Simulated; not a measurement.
# CeSi2Cr2C, HSE06: a self-consistent calculation at fixed positions

Program: an electronic-structure code (development build), plane waves with its own PAW datasets. The cell is strained, with displaced atoms. It was generated, and needn't be a real material.

## Input

Lengths are in Å, energies in eV and positions fractional. Keys for the starting density, mixing and convergence are left out.

```yaml
crystal:
  lattice:
    - [3.885993, 0.101238, 0.20442]
    - [0.101238, 4.021936, -0.16156]
    - [0.26925, -0.212798, 5.390017]
  atoms:
    - { symbol: Ce, position: [0.048338, 0.011947, 0.022638] }
    - { symbol: Si, position: [0.498044, 0.518405, 0.204394] }
    - { symbol: Si, position: [0.491076, 0.491523, 0.786261] }
    - { symbol: Cr, position: [0.97082, 0.487632, 0.486247] }
    - { symbol: Cr, position: [0.503548, 0.948887, 0.549623] }
    - { symbol: C, position: [0.952616, 0.98966, 0.527468] }
kpoints:
  mp_grid: { grid: [3, 3, 2], shift: [0, 0, 0] }
magnetization:
  spin_polarized: false
scf:
  occupations: { method: fermi_dirac, width: 0.0223 }
hamiltonian:
  pseudopotentials: { kind: paw }
  xc: hse06
basis:
  ecutwfc: 420
```

## Result

The hybrid ran on the mesh above. Its free energy and density were then corrected to a 5×5×4 mesh, by adding the change that a PBE run showed between the two meshes.

- Free energy: -14854.5656 eV per cell, -2475.7609 eV per atom (its zero depends on the PAW datasets)
- Valence electrons: 52
- k-points at the start of the run: 10
- Spin: not polarised

Electrons near each atom are the smooth valence density's integral over a sphere (radii in Å: Ce 1.40, Si 1.40, Cr 1.40, C 1.06). The spheres may overlap, only waves up to 11 Å⁻¹ are summed, and the values aren't ionic charges.

| Atom | Electrons |
|---|---|
| Ce 1 | 9.40 |
| Si 2 | 3.79 |
| Si 3 | 3.91 |
| Cr 4 | 14.03 |
| Cr 5 | 14.34 |
| C 6 | 4.03 |

Long-wave Fourier components of the smooth valence density, as its integral over the cell times exp(-iG·r), in electrons:

| h k l | d, Å | Re | Im |
|---|---|---|---|
| 0 0 1 | 5.354 | -17.2 | 2.08 |
| 0 1 0 | 4.008 | 5.13 | 2.47 |
| 1 0 0 | 3.866 | 4.93 | 0.99 |
| 0 1 -1 | 3.345 | 3.84 | -6.34 |
| 1 0 1 | 3.304 | 1.33 | -8.74 |
| 0 1 1 | 3.087 | 1.58 | 0.76 |
| 1 0 -1 | 2.989 | 1.32 | -0.03 |
| 1 1 0 | 2.866 | -9.72 | -5.77 |
| 1 -1 0 | 2.706 | -9.80 | 1.86 |
| 0 0 2 | 2.677 | 19.5 | -5.32 |
| 1 -1 1 | 2.553 | 16.1 | -4.73 |
| 1 1 1 | 2.546 | 17.1 | 0.76 |
| 1 1 -1 | 2.508 | 16.4 | 4.41 |
| 1 0 2 | 2.318 | 5.28 | 5.99 |

This state isn't known to be the ground state.
